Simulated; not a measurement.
# PbKO6Cs2, a composed functional: a self-consistent calculation at fixed positions

Program: an electronic-structure code (development build), plane waves with its own PAW datasets. The cell is a known structure type with other elements put in, at an estimated volume. It was generated, and needn't be a real material.

## Input

Lengths are in Å, energies in eV and positions fractional. Keys for the starting density, mixing and convergence are left out.

```yaml
crystal:
  lattice:
    - [0.0, 4.670416, 4.670416]
    - [4.670416, 0.0, 4.670416]
    - [4.670416, 4.670416, 0.0]
  atoms:
    - { symbol: Pb, position: [0.0, 0.0, 0.0] }
    - { symbol: K, position: [0.5, 0.5, 0.5] }
    - { symbol: O, position: [0.765, 0.235, 0.235] }
    - { symbol: O, position: [0.235, 0.765, 0.235] }
    - { symbol: O, position: [0.235, 0.765, 0.765] }
    - { symbol: O, position: [0.765, 0.235, 0.765] }
    - { symbol: O, position: [0.235, 0.235, 0.765] }
    - { symbol: O, position: [0.765, 0.765, 0.235] }
    - { symbol: Cs, position: [0.25, 0.25, 0.25] }
    - { symbol: Cs, position: [0.75, 0.75, 0.75] }
kpoints:
  mp_grid: { grid: [2, 2, 2], shift: [0, 0, 0] }
magnetization:
  spin_polarized: false
scf:
  occupations: { method: fermi_dirac, width: 0.016 }
hamiltonian:
  pseudopotentials: { kind: paw }
  xc: { exchange: pbesol, correlation: pbesol, exx: { coeff: 0.351 } }
basis:
  ecutwfc: 420
```

## Result

The hybrid ran on the mesh above. Its free energy and density were then corrected to a 4×4×4 mesh, by adding the change that a PBEsol run showed between the two meshes.

- Free energy: -27951.9854 eV per cell, -2795.1985 eV per atom (its zero depends on the PAW datasets)
- Valence electrons: 77
- k-points at the start of the run: 3
- Spin: not polarised

Electrons near each atom are the smooth valence density's integral over a sphere (radii in Å: Pb 1.40, K 1.40, O 0.95, Cs 1.40). The spheres may overlap, only waves up to 11 Å⁻¹ are summed, and the values aren't ionic charges.

| Atom | Electrons |
|---|---|
| Pb 1 | 12.08 |
| K 2 | 7.95 |
| O 3 | 5.38 |
| O 4 | 5.38 |
| O 5 | 5.38 |
| O 6 | 5.38 |
| O 7 | 5.38 |
| O 8 | 5.38 |
| Cs 9 | 6.70 |
| Cs 10 | 6.70 |

Long-wave Fourier components of the smooth valence density, as its integral over the cell times exp(-iG·r), in electrons:

| h k l | d, Å | Re | Im |
|---|---|---|---|
| 0 0 1 | 5.393 | 6.90 | 0.00 |
| 0 1 0 | 5.393 | 6.90 | 0.00 |
| 1 0 0 | 5.393 | 6.90 | 0.00 |
| 1 1 1 | 5.393 | 6.90 | 0.00 |
| 0 1 1 | 4.670 | 16.8 | 0.00 |
| 1 0 1 | 4.670 | 16.8 | 0.00 |
| 1 1 0 | 4.670 | 16.8 | 0.00 |
| 0 1 -1 | 3.303 | 11.5 | 0.00 |
| 1 0 -1 | 3.303 | 11.5 | 0.00 |
| 1 1 2 | 3.303 | 11.5 | 0.00 |
| 1 2 1 | 3.303 | 11.5 | 0.00 |
| 1 -1 0 | 3.303 | 11.5 | 0.00 |
| 2 1 1 | 3.303 | 11.5 | 0.00 |
| 0 1 2 | 2.816 | 1.35 | 0.00 |

This state isn't known to be the ground state.
